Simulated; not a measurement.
# Pd2H8Rb4, PBE: a self-consistent calculation at fixed positions

Program: an electronic-structure code (development build), plane waves with its own PAW datasets. The cell matches entry 1539873 of the Crystallography Open Database, at 1.028 times its volume per atom.

## Input

Lengths are in Å, energies in eV and positions fractional. Keys for the starting density, mixing and convergence are left out.

```yaml
crystal:
  lattice:
    - [5.88124, 0.0, 0.0]
    - [0.0, 5.88124, 0.0]
    - [0.0, 0.0, 8.574075]
  atoms:
    - { symbol: Pd, position: [0.0, 0.0, 0.0] }
    - { symbol: Pd, position: [0.5, 0.5, 0.5] }
    - { symbol: H, position: [0.2023, 0.2023, 0.0] }
    - { symbol: H, position: [0.2977, 0.7023, 0.5] }
    - { symbol: H, position: [0.7977, 0.7977, 0.0] }
    - { symbol: H, position: [0.7023, 0.2977, 0.5] }
    - { symbol: H, position: [0.0, 0.0, 0.1971] }
    - { symbol: H, position: [0.5, 0.5, 0.6971] }
    - { symbol: H, position: [0.5, 0.5, 0.3029] }
    - { symbol: H, position: [0.0, 0.0, 0.8029] }
    - { symbol: Rb, position: [0.0, 0.5, 0.25] }
    - { symbol: Rb, position: [0.0, 0.5, 0.75] }
    - { symbol: Rb, position: [0.5, 0.0, 0.25] }
    - { symbol: Rb, position: [0.5, 0.0, 0.75] }
kpoints:
  mp_grid: { grid: [3, 3, 2], shift: [0.0, 0.0, 0.0] }
magnetization:
  spin_polarized: false
scf:
  occupations: { method: fermi_dirac, width: 0.1219 }
  lower_state_search: "off"
hamiltonian:
  pseudopotentials: { kind: paw }
  xc: pbe
basis:
  ecutwfc: 420
```

## Result

- Free energy: -27146.0225 eV per cell, -1939.0016 eV per atom (its zero depends on the PAW datasets)
- Energy extrapolated to zero smearing: -27146.0225 eV per cell
- Valence electrons: 80
- k-points at the start of the run: 6
- Spin: not polarised

Electrons near each atom are the smooth valence density's integral over a sphere (radii in Å: Pd 1.40, H 0.66, Rb 1.40). The spheres may overlap, only waves up to 11 Å⁻¹ are summed, and the values aren't ionic charges.

| Atom | Electrons |
|---|---|
| Pd 1 | 17.57 |
| Pd 2 | 17.57 |
| H 3 | 0.66 |
| H 4 | 0.66 |
| H 5 | 0.66 |
| H 6 | 0.66 |
| H 7 | 0.66 |
| H 8 | 0.66 |
| H 9 | 0.66 |
| H 10 | 0.66 |
| Rb 11 | 7.46 |
| Rb 12 | 7.46 |
| Rb 13 | 7.46 |
| Rb 14 | 7.46 |

Long-wave Fourier components of the smooth valence density, as its integral over the cell times exp(-iG·r), in electrons:

| h k l | d, Å | Re | Im |
|---|---|---|---|
| 0 1 1 | 4.850 | 32.7 | 0.00 |
| 0 1 -1 | 4.850 | 32.7 | 0.00 |
| 1 0 1 | 4.850 | 32.7 | 0.00 |
| 1 0 -1 | 4.850 | 32.7 | 0.00 |
| 0 0 2 | 4.287 | 5.89 | 0.00 |
| 1 1 0 | 4.159 | 9.27 | 0.00 |
| 1 -1 0 | 4.159 | 9.27 | 0.00 |
| 1 1 1 | 3.742 | -3.22 | 0.00 |
| 1 1 -1 | 3.742 | -3.22 | 0.00 |
| 1 -1 1 | 3.742 | 3.22 | 0.00 |
| 1 -1 -1 | 3.742 | 3.22 | 0.00 |
| 1 1 2 | 2.985 | 37.6 | 0.00 |
| 1 1 -2 | 2.985 | 37.6 | 0.00 |
| 1 -1 2 | 2.985 | 37.6 | 0.00 |

This state isn't known to be the ground state.
